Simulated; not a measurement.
# F6CdTi, PBE: a self-consistent calculation at fixed positions

Program: an electronic-structure code (development build), plane waves with its own PAW datasets. The cell is strained, with displaced atoms. It was generated, and needn't be a real material.

## Input

Lengths are in Å, energies in eV and positions fractional. Keys for the starting density, mixing and convergence are left out.

```yaml
crystal:
  lattice:
    - [5.333887, -0.004406, 5.7e-05]
    - [-2.67076, 4.629541, -0.002342]
    - [-2.668165, 1.542291, 4.70064]
  atoms:
    - { symbol: F, position: [0.40734, 0.96818, 0.223524] }
    - { symbol: F, position: [0.0061, 0.238179, 0.152706] }
    - { symbol: F, position: [0.754014, 0.584197, 0.18711] }
    - { symbol: F, position: [0.61493, 0.026757, 0.799306] }
    - { symbol: F, position: [0.005211, 0.830118, 0.760719] }
    - { symbol: F, position: [0.251349, 0.411479, 0.79816] }
    - { symbol: Cd, position: [0.017068, 0.022167, 0.994325] }
    - { symbol: Ti, position: [0.490358, 0.490767, 0.515681] }
kpoints:
  mp_grid: { grid: [4, 4, 4], shift: [0.5, 0.0, 0.0] }
magnetization:
  spin_polarized: false
scf:
  occupations: { method: cold, width: 0.0632 }
  lower_state_search: "off"
hamiltonian:
  pseudopotentials: { kind: paw }
  xc: pbe
basis:
  ecutwfc: 420
```

## Result

- Free energy: -15599.3073 eV per cell, -1949.9134 eV per atom (its zero depends on the PAW datasets)
- Energy extrapolated to zero smearing: -15599.3089 eV per cell
- Valence electrons: 74
- k-points at the start of the run: 32
- Spin: not polarised

Electrons near each atom are the smooth valence density's integral over a sphere (radii in Å: F 0.96, Cd 1.40, Ti 1.40). The spheres may overlap, only waves up to 11 Å⁻¹ are summed, and the values aren't ionic charges.

| Atom | Electrons |
|---|---|
| F 1 | 6.67 |
| F 2 | 6.75 |
| F 3 | 6.63 |
| F 4 | 6.69 |
| F 5 | 6.65 |
| F 6 | 6.69 |
| Cd 7 | 20.12 |
| Ti 8 | 9.95 |

Long-wave Fourier components of the smooth valence density, as the integral over the cell of the density times exp(-iG·r), in electrons:

| h k l | d, Å | Re | Im |
|---|---|---|---|
| 0 0 1 | 4.701 | 19.0 | 2.56 |
| 0 1 0 | 4.398 | 12.4 | -3.39 |
| 1 -1 -1 | 4.394 | 12.5 | -1.01 |
| 1 0 0 | 4.388 | 10.0 | -1.95 |
| 1 -1 0 | 3.868 | 22.2 | 1.86 |
| 0 1 1 | 3.867 | 20.8 | -2.57 |
| 1 0 -1 | 3.864 | 20.5 | -1.38 |
| 0 1 -1 | 2.806 | 20.9 | -5.77 |
| 1 -1 -2 | 2.803 | 23.4 | 4.37 |
| 1 0 1 | 2.802 | 24.7 | 1.05 |
| 1 -2 -1 | 2.672 | 3.52 | 1.63 |
| 1 1 0 | 2.668 | 9.03 | -2.55 |
| 2 -1 -1 | 2.667 | 0.84 | 1.57 |
| 1 -1 1 | 2.409 | 1.81 | 6.31 |

This state isn't known to be the ground state.
